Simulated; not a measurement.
# NiCl2, a composed functional: a self-consistent calculation at fixed positions

Program: an electronic-structure code (development build), plane waves with its own PAW datasets. The cell is a known structure type with other elements put in, at an estimated volume. It was generated, and needn't be a real material.

## Input

Lengths are in Å, energies in eV and positions fractional. Keys for the starting density, mixing and convergence are left out.

```yaml
crystal:
  lattice:
    - [1.796583, 3.111772, 0.0]
    - [-1.796583, 3.111772, 0.0]
    - [0.0, 0.0, 5.818934]
  atoms:
    - { symbol: Ni, position: [0.0, 0.0, 0.0], spin: 2.0 }
    - { symbol: Cl, position: [0.3333, 0.3334, 0.25] }
    - { symbol: Cl, position: [0.6667, 0.6666, 0.75] }
kpoints:
  mp_grid: { grid: [6, 6, 3], shift: [0, 0, 0] }
magnetization:
  spin_polarized: true
scf:
  occupations: { method: fermi_dirac }
hamiltonian:
  pseudopotentials: { kind: paw }
  xc: { exchange: pbe, correlation: pbe, exx: { coeff: 0.134 } }
basis:
  ecutwfc: 420
```

## Result

- Free energy: -8001.0486 eV per cell, -2667.0162 eV per atom (its zero depends on the PAW datasets)
- Energy extrapolated to zero smearing: -8001.0486 eV per cell
- Valence electrons: 32
- k-points at the start of the run: 34
- Spin: collinear
- Total spin moment of the cell: about 2.0 μB

Electrons near each atom are the smooth valence density's integral over a sphere (radii in Å: Ni 1.38, Cl 1.28). The spheres may overlap, only waves up to 11 Å⁻¹ are summed, and the values aren't ionic charges. The spin moments are the program's own, from other spheres that don't overlap.

| Atom | Electrons | Spin moment, μB |
|---|---|---|
| Ni 1 | 16.94 | 1.64 |
| Cl 2 | 6.19 | 0.16 |
| Cl 3 | 6.19 | 0.16 |

Long-wave Fourier components of the smooth valence density, as the integral over the cell of the density times exp(-iG·r), in electrons:

| h k l | d, Å | Re | Im |
|---|---|---|---|
| 0 0 1 | 5.819 | 16.3 | 0.00 |
| 0 1 0 | 3.112 | 9.97 | 0.00 |
| 1 0 0 | 3.112 | 9.97 | 0.00 |
| 1 1 0 | 3.112 | 9.97 | 0.00 |
| 0 0 2 | 2.909 | 6.59 | 0.00 |
| 0 1 1 | 2.744 | 7.56 | 0.00 |
| 0 1 -1 | 2.744 | 18.1 | 0.00 |
| 1 0 1 | 2.744 | 7.56 | 0.00 |
| 1 0 -1 | 2.744 | 18.1 | 0.00 |
| 1 1 1 | 2.744 | 18.1 | 0.00 |
| 1 1 -1 | 2.744 | 7.56 | 0.00 |
| 0 1 2 | 2.125 | 12.6 | 0.00 |
| 0 1 -2 | 2.125 | 12.7 | 0.00 |
| 1 0 2 | 2.125 | 12.6 | 0.00 |

This state isn't known to be the ground state.
